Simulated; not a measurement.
# Si3GeSe2Ag4, a composed functional: a self-consistent calculation at fixed positions

Program: an electronic-structure code (development build), plane waves with its own PAW datasets. The cell is a crystal's, with a point defect. It was generated, and needn't be a real material.

## Input

Lengths are in Å, energies in eV and positions fractional. Keys for the starting density, mixing and convergence are left out.

```yaml
crystal:
  lattice:
    - [-0.018958, 8.519675, -0.203187]
    - [4.094094, -0.009479, 0.055276]
    - [1.971439, 2.25543, -5.558084]
  atoms:
    - { symbol: Si, position: [0.179409, 0.372513, 0.246741] }
    - { symbol: Ge, position: [0.69065, 0.400161, 0.187799] }
    - { symbol: Si, position: [0.299014, 0.63762, 0.777261] }
    - { symbol: Si, position: [0.836349, 0.598452, 0.735842] }
    - { symbol: Se, position: [0.020101, 0.97623, 0.986993] }
    - { symbol: Se, position: [0.482202, 0.978077, 0.998022] }
    - { symbol: Ag, position: [0.35126, 0.249853, 0.471764] }
    - { symbol: Ag, position: [0.889144, 0.239958, 0.523508] }
    - { symbol: Ag, position: [0.142189, 0.738197, 0.473426] }
    - { symbol: Ag, position: [0.595713, 0.798525, 0.475256] }
kpoints:
  mp_grid: { grid: [3, 5, 3], shift: [0.5, 0.5, 0.0] }
magnetization:
  spin_polarized: false
scf:
  occupations: { method: fermi_dirac, width: 0.1463 }
  lower_state_search: "off"
hamiltonian:
  pseudopotentials: { kind: paw }
  xc:
    exchange: { pbe: { weight: 1.0, kappa: 1.219, mu: 0.1596 } }
    correlation: lyp
total_charge: -1
basis:
  ecutwfc: 420
```

## Result

- Free energy: -47184.9250 eV per cell, -4718.4925 eV per atom (its zero depends on the PAW datasets)
- Energy extrapolated to zero smearing: -47184.7662 eV per cell
- Valence electrons: 135
- k-points at the start of the run: 23
- Spin: not polarised

Electrons near each atom are the smooth valence density's integral over a sphere (radii in Å: Si 1.40, Ge 1.40, Se 1.40, Ag 1.40). The spheres may overlap, only waves up to 11 Å⁻¹ are summed, and the values aren't ionic charges.

| Atom | Electrons |
|---|---|
| Si 1 | 3.68 |
| Ge 2 | 12.89 |
| Si 3 | 3.25 |
| Si 4 | 3.54 |
| Se 5 | 14.85 |
| Se 6 | 14.84 |
| Ag 7 | 18.37 |
| Ag 8 | 18.44 |
| Ag 9 | 18.49 |
| Ag 10 | 18.22 |

Long-wave Fourier components of the smooth valence density, as its integral over the cell times exp(-iG·r), in electrons:

| h k l | d, Å | Re | Im |
|---|---|---|---|
| 1 0 0 | 7.821 | -3.10 | -1.35 |
| 1 0 1 | 5.708 | 2.18 | 15.0 |
| 0 0 1 | 5.529 | -32.5 | -13.1 |
| 2 0 1 | 4.037 | 5.62 | 4.69 |
| 2 0 0 | 3.911 | 13.3 | -6.10 |
| 0 1 0 | 3.872 | 16.2 | -2.40 |
| 1 0 -1 | 3.851 | -5.32 | -1.87 |
| 0 1 1 | 3.806 | 11.4 | 9.46 |
| 1 -1 0 | 3.670 | -7.83 | -3.41 |
| 1 1 1 | 3.632 | 5.05 | -6.10 |
| 1 1 0 | 3.299 | 5.21 | -8.52 |
| 1 -1 -1 | 3.246 | 12.3 | -14.4 |
| 1 0 2 | 3.009 | 15.4 | -14.5 |
| 2 -1 0 | 2.956 | -12.6 | -7.23 |

This state isn't known to be the ground state.
